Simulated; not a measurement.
# Ti8O24Ba8, PBE +U: a self-consistent calculation at fixed positions

Program: an electronic-structure code (development build), plane waves with its own PAW datasets. The cell is a crystal's, with a point defect. It was generated, and needn't be a real material.

## Input

Lengths are in Å, energies in eV and positions fractional. Keys for the starting density, mixing and convergence are left out.

```yaml
crystal:
  lattice:
    - [8.08401305, 0.0, 0.0]
    - [0.0, 8.08401305, 0.0]
    - [0.0, 0.0, 8.08401305]
  atoms:
    - { symbol: Ti, position: [0.0, 0.0, 0.0] }
    - { symbol: Ti, position: [0.0, 0.0, 0.5] }
    - { symbol: Ti, position: [0.0, 0.5, 0.0] }
    - { symbol: Ti, position: [0.0, 0.5, 0.5] }
    - { symbol: Ti, position: [0.5, 0.0, 0.0] }
    - { symbol: Ti, position: [0.5, 0.0, 0.5] }
    - { symbol: Ti, position: [0.5, 0.5, 0.010951523] }
    - { symbol: Ti, position: [0.5, 0.5, 0.489048477] }
    - { symbol: O, position: [0.25, 0.0, 0.0] }
    - { symbol: O, position: [0.25, 0.0, 0.5] }
    - { symbol: O, position: [0.25, 0.5, 0.0] }
    - { symbol: O, position: [0.25, 0.5, 0.5] }
    - { symbol: O, position: [0.75, 0.0, 0.0] }
    - { symbol: O, position: [0.75, 0.0, 0.5] }
    - { symbol: O, position: [0.75, 0.5, 0.0] }
    - { symbol: O, position: [0.75, 0.5, 0.5] }
    - { symbol: O, position: [0.0, 0.25, 0.0] }
    - { symbol: O, position: [0.0, 0.25, 0.5] }
    - { symbol: O, position: [0.0, 0.75, 0.0] }
    - { symbol: O, position: [0.0, 0.75, 0.5] }
    - { symbol: O, position: [0.5, 0.25, 0.0] }
    - { symbol: O, position: [0.5, 0.25, 0.5] }
    - { symbol: O, position: [0.5, 0.75, 0.0] }
    - { symbol: O, position: [0.5, 0.75, 0.5] }
    - { symbol: O, position: [0.0, 0.0, 0.25] }
    - { symbol: O, position: [0.0, 0.0, 0.75] }
    - { symbol: O, position: [0.0, 0.5, 0.25] }
    - { symbol: O, position: [0.0, 0.5, 0.75] }
    - { symbol: O, position: [0.5, 0.0, 0.25] }
    - { symbol: O, position: [0.5, 0.0, 0.75] }
    - { symbol: O, position: [0.5, 0.5, 0.25] }
    - { symbol: O, position: [0.5, 0.5, 0.75], spin: 1.0 }
    - { symbol: Ba, position: [0.25, 0.25, 0.25] }
    - { symbol: Ba, position: [0.25, 0.25, 0.75] }
    - { symbol: Ba, position: [0.25, 0.75, 0.25] }
    - { symbol: Ba, position: [0.25, 0.75, 0.75] }
    - { symbol: Ba, position: [0.75, 0.25, 0.25] }
    - { symbol: Ba, position: [0.75, 0.25, 0.75] }
    - { symbol: Ba, position: [0.75, 0.75, 0.25] }
    - { symbol: Ba, position: [0.75, 0.75, 0.75] }
kpoints:
  mp_grid: { grid: [3, 3, 3], shift: [0.0, 0.0, 0.0] }
magnetization:
  spin_polarized: true
scf:
  occupations: { method: fermi_dirac }
hamiltonian:
  pseudopotentials: { kind: paw }
  xc: pbe
  hubbard:
    projectors: all-electron-ortho-atomic
    sites: [{ species: O, l: p, u_eff: 8.15 }]
basis:
  ecutwfc: 420
total_charge: 1
```

## Result

- Free energy: -81215.7819 eV per cell, -2030.3945 eV per atom (its zero depends on the PAW datasets)
- Energy extrapolated to zero smearing: -81215.7819 eV per cell
- Valence electrons: 319
- k-points at the start of the run: 14 (the crystal's symmetry wasn't imposed)
- Spin: collinear

Electrons near each atom are the smooth valence density's integral over a sphere (radii in Å: Ti 1.40, O 0.95, Ba 1.40). The spheres may overlap, only waves up to 11 Å⁻¹ are summed, and the values aren't ionic charges. The spin moments are the program's own, from other spheres that don't overlap.

| Atom | Electrons | Spin moment, μB |
|---|---|---|
| Ti 1 | 11.28 | 0.00 |
| Ti 2 | 11.28 | 0.00 |
| Ti 3 | 11.28 | 0.00 |
| Ti 4 | 11.28 | 0.00 |
| Ti 5 | 11.28 | 0.00 |
| Ti 6 | 11.28 | 0.00 |
| Ti 7 | 11.33 | -0.01 |
| Ti 8 | 11.33 | -0.01 |
| O 9 | 5.78 | 0.00 |
| O 10 | 5.78 | 0.00 |
| O 11 | 5.78 | 0.00 |
| O 12 | 5.78 | 0.00 |
| O 13 | 5.78 | 0.00 |
| O 14 | 5.78 | 0.00 |
| O 15 | 5.78 | 0.00 |
| O 16 | 5.78 | 0.00 |
| O 17 | 5.78 | 0.00 |
| O 18 | 5.78 | 0.00 |
| O 19 | 5.78 | 0.00 |
| O 20 | 5.78 | 0.00 |
| O 21 | 5.78 | 0.02 |
| O 22 | 5.78 | 0.02 |
| O 23 | 5.78 | 0.02 |
| O 24 | 5.78 | 0.02 |
| O 25 | 5.78 | 0.00 |
| O 26 | 5.78 | 0.00 |
| O 27 | 5.78 | 0.00 |
| O 28 | 5.78 | 0.00 |
| O 29 | 5.78 | 0.00 |
| O 30 | 5.78 | 0.00 |
| O 31 | 5.82 | 0.00 |
| O 32 | 5.53 | 0.81 |
| Ba 33 | 7.39 | 0.00 |
| Ba 34 | 7.38 | 0.00 |
| Ba 35 | 7.39 | 0.00 |
| Ba 36 | 7.38 | 0.00 |
| Ba 37 | 7.39 | 0.00 |
| Ba 38 | 7.38 | 0.00 |
| Ba 39 | 7.39 | 0.00 |
| Ba 40 | 7.38 | 0.00 |

Long-wave Fourier components of the smooth valence density, as its integral over the cell times exp(-iG·r), in electrons:

| h k l | d, Å | Re | Im |
|---|---|---|---|
| 0 0 1 | 8.084 | 0.00 | -1.66 |
| 0 1 0 | 8.084 | 0.24 | 0.00 |
| 1 0 0 | 8.084 | 0.29 | 0.00 |
| 0 1 1 | 5.716 | 0.00 | 1.54 |
| 0 1 -1 | 5.716 | 0.00 | -1.54 |
| 1 0 1 | 5.716 | 0.00 | 1.56 |
| 1 0 -1 | 5.716 | 0.00 | -1.56 |
| 1 1 0 | 5.716 | -0.28 | 0.00 |
| 1 -1 0 | 5.716 | -0.28 | 0.00 |
| 1 1 1 | 4.667 | 0.00 | -1.49 |
| 1 1 -1 | 4.667 | 0.00 | 1.49 |
| 1 -1 1 | 4.667 | 0.00 | -1.49 |
| 1 -1 -1 | 4.667 | 0.00 | 1.49 |
| 0 0 2 | 4.042 | 67.8 | 0.00 |

This state isn't known to be the ground state.
